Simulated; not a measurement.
# Bi4FeS7, PBE: a self-consistent calculation at fixed positions

Program: an electronic-structure code (development build), plane waves with its own PAW datasets. The cell is strained, with displaced atoms. It was generated, and needn't be a real material.

## Input

Lengths are in Å, energies in eV and positions fractional. Keys for the starting density, mixing and convergence are left out.

```yaml
crystal:
  lattice:
    - [-0.060834, 3.948469, 0.018117]
    - [6.369774, -2.072062, 0.243306]
    - [2.463842, -0.097294, -11.427567]
  atoms:
    - { symbol: Bi, position: [0.12646, 0.241951, 0.070265] }
    - { symbol: Bi, position: [0.851716, 0.753926, 0.922369] }
    - { symbol: Bi, position: [0.289756, 0.63354, 0.335166] }
    - { symbol: Bi, position: [0.683247, 0.368304, 0.663115] }
    - { symbol: Fe, position: [0.996203, 0.995133, 0.499713] }
    - { symbol: S, position: [0.991779, 0.932029, 0.313873] }
    - { symbol: S, position: [0.0188, 0.05059, 0.68779] }
    - { symbol: S, position: [0.239319, 0.501398, 0.85443] }
    - { symbol: S, position: [0.746908, 0.481739, 0.130867] }
    - { symbol: S, position: [0.354222, 0.727714, 0.53247] }
    - { symbol: S, position: [0.655909, 0.297418, 0.45785] }
    - { symbol: S, position: [0.497388, 0.995256, 0.004495] }
kpoints:
  mp_grid: { grid: [5, 3, 2], shift: [0.0, 0.0, 0.5] }
magnetization:
  spin_polarized: false
scf:
  occupations: { method: gaussian, width: 0.0338 }
  lower_state_search: "off"
hamiltonian:
  pseudopotentials: { kind: paw }
  xc: pbe
basis:
  ecutwfc: 420
```

## Result

- Free energy: -60383.3054 eV per cell, -5031.9421 eV per atom (its zero depends on the PAW datasets)
- Energy extrapolated to zero smearing: -60383.3054 eV per cell
- Valence electrons: 118
- k-points at the start of the run: 15
- Spin: not polarised

Electrons near each atom are the smooth valence density's integral over a sphere (radii in Å: Bi 1.40, Fe 1.40, S 1.32). The spheres may overlap, only waves up to 11 Å⁻¹ are summed, and the values aren't ionic charges.

| Atom | Electrons |
|---|---|
| Bi 1 | 12.72 |
| Bi 2 | 12.68 |
| Bi 3 | 12.72 |
| Bi 4 | 12.65 |
| Fe 5 | 15.50 |
| S 6 | 5.32 |
| S 7 | 5.27 |
| S 8 | 5.28 |
| S 9 | 5.32 |
| S 10 | 5.28 |
| S 11 | 5.26 |
| S 12 | 5.35 |

Long-wave Fourier components of the smooth valence density, as its integral over the cell times exp(-iG·r), in electrons:

| h k l | d, Å | Re | Im |
|---|---|---|---|
| 0 0 1 | 11.516 | -7.24 | 0.34 |
| 0 1 0 | 6.248 | 0.95 | 0.85 |
| 0 1 1 | 5.935 | -2.77 | -1.51 |
| 0 0 2 | 5.758 | 22.5 | 0.78 |
| 0 1 -1 | 5.135 | -12.9 | -1.04 |
| 0 1 2 | 4.650 | -11.3 | -0.97 |
| 0 1 -2 | 3.913 | 46.0 | 0.22 |
| 0 0 3 | 3.839 | 8.64 | -1.32 |
| 1 -1 0 | 3.795 | 16.5 | -0.87 |
| 1 0 0 | 3.733 | 18.3 | 0.48 |
| 1 -1 -1 | 3.673 | -7.84 | -0.61 |
| 1 0 1 | 3.595 | -15.0 | -0.39 |
| 0 1 3 | 3.554 | -31.3 | -1.01 |
| 1 -1 1 | 3.539 | 13.6 | 3.77 |

This state isn't known to be the ground state.
